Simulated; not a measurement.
# Ge2Cl2Ni3Si, a composed functional: a self-consistent calculation at fixed positions

Program: an electronic-structure code (development build), plane waves with its own PAW datasets. The cell is a crystal's, with a point defect. It was generated, and needn't be a real material.

## Input

Lengths are in Å, energies in eV and positions fractional. Keys for the starting density, mixing and convergence are left out.

```yaml
crystal:
  lattice:
    - [5.765227, -0.101132, 0.106185]
    - [2.734982, 4.972472, 0.127984]
    - [2.88161, 1.673057, 4.604708]
  atoms:
    - { symbol: Ge, position: [0.510233, 0.500405, 0.453463] }
    - { symbol: Cl, position: [0.22003, 0.180779, 0.213269] }
    - { symbol: Cl, position: [0.75314, 0.78672, 0.789392] }
    - { symbol: Ge, position: [0.98899, 0.019694, 0.977444] }
    - { symbol: Ni, position: [0.037124, 0.458514, 0.499649] }
    - { symbol: Ni, position: [0.500398, 0.026363, 0.485477] }
    - { symbol: Ni, position: [0.491296, 0.504769, 0.009083] }
    - { symbol: Si, position: [0.623365, 0.831528, 0.151852] }
kpoints:
  mp_grid: { grid: [4, 4, 4], shift: [0.5, 0.5, 0.0] }
magnetization:
  spin_polarized: false
scf:
  occupations: { method: fermi_dirac }
  lower_state_search: "off"
hamiltonian:
  pseudopotentials: { kind: paw }
  xc: { exchange: { slater: 0.71, rpbe: 0.29 }, correlation: pbesol }
total_charge: 2
basis:
  ecutwfc: 420
```

## Result

- Free energy: -28490.5240 eV per cell, -3561.3155 eV per atom (its zero depends on the PAW datasets)
- Energy extrapolated to zero smearing: -28490.4266 eV per cell
- Valence electrons: 98
- k-points at the start of the run: 32
- Spin: not polarised

Electrons near each atom are the smooth valence density's integral over a sphere (radii in Å: Ge 1.40, Cl 1.28, Ni 1.38, Si 1.40). The spheres may overlap, only waves up to 11 Å⁻¹ are summed, and the values aren't ionic charges.

| Atom | Electrons |
|---|---|
| Ge 1 | 13.07 |
| Cl 2 | 6.16 |
| Cl 3 | 6.46 |
| Ge 4 | 12.56 |
| Ni 5 | 17.22 |
| Ni 6 | 17.50 |
| Ni 7 | 17.47 |
| Si 8 | 4.72 |

Long-wave Fourier components of the smooth valence density, as its integral over the cell times exp(-iG·r), in electrons:

| h k l | d, Å | Re | Im |
|---|---|---|---|
| 1 0 0 | 4.754 | -16.9 | -1.25 |
| 0 1 0 | 4.666 | -11.2 | -5.31 |
| 1 1 1 | 4.663 | 39.4 | -2.56 |
| 0 0 1 | 4.524 | -11.7 | -5.94 |
| 1 0 1 | 4.103 | -1.57 | 11.1 |
| 0 1 1 | 4.088 | 0.27 | 9.30 |
| 1 1 0 | 3.899 | -2.75 | -0.90 |
| 1 -1 0 | 2.954 | 13.9 | 7.50 |
| 2 1 1 | 2.879 | 9.35 | 1.33 |
| 1 1 2 | 2.841 | 7.70 | 6.41 |
| 1 2 1 | 2.835 | 7.68 | -3.85 |
| 1 0 -1 | 2.808 | 10.3 | -3.23 |
| 0 1 -1 | 2.776 | 9.85 | 2.63 |
| 2 0 1 | 2.512 | -13.9 | 5.40 |

This state isn't known to be the ground state.
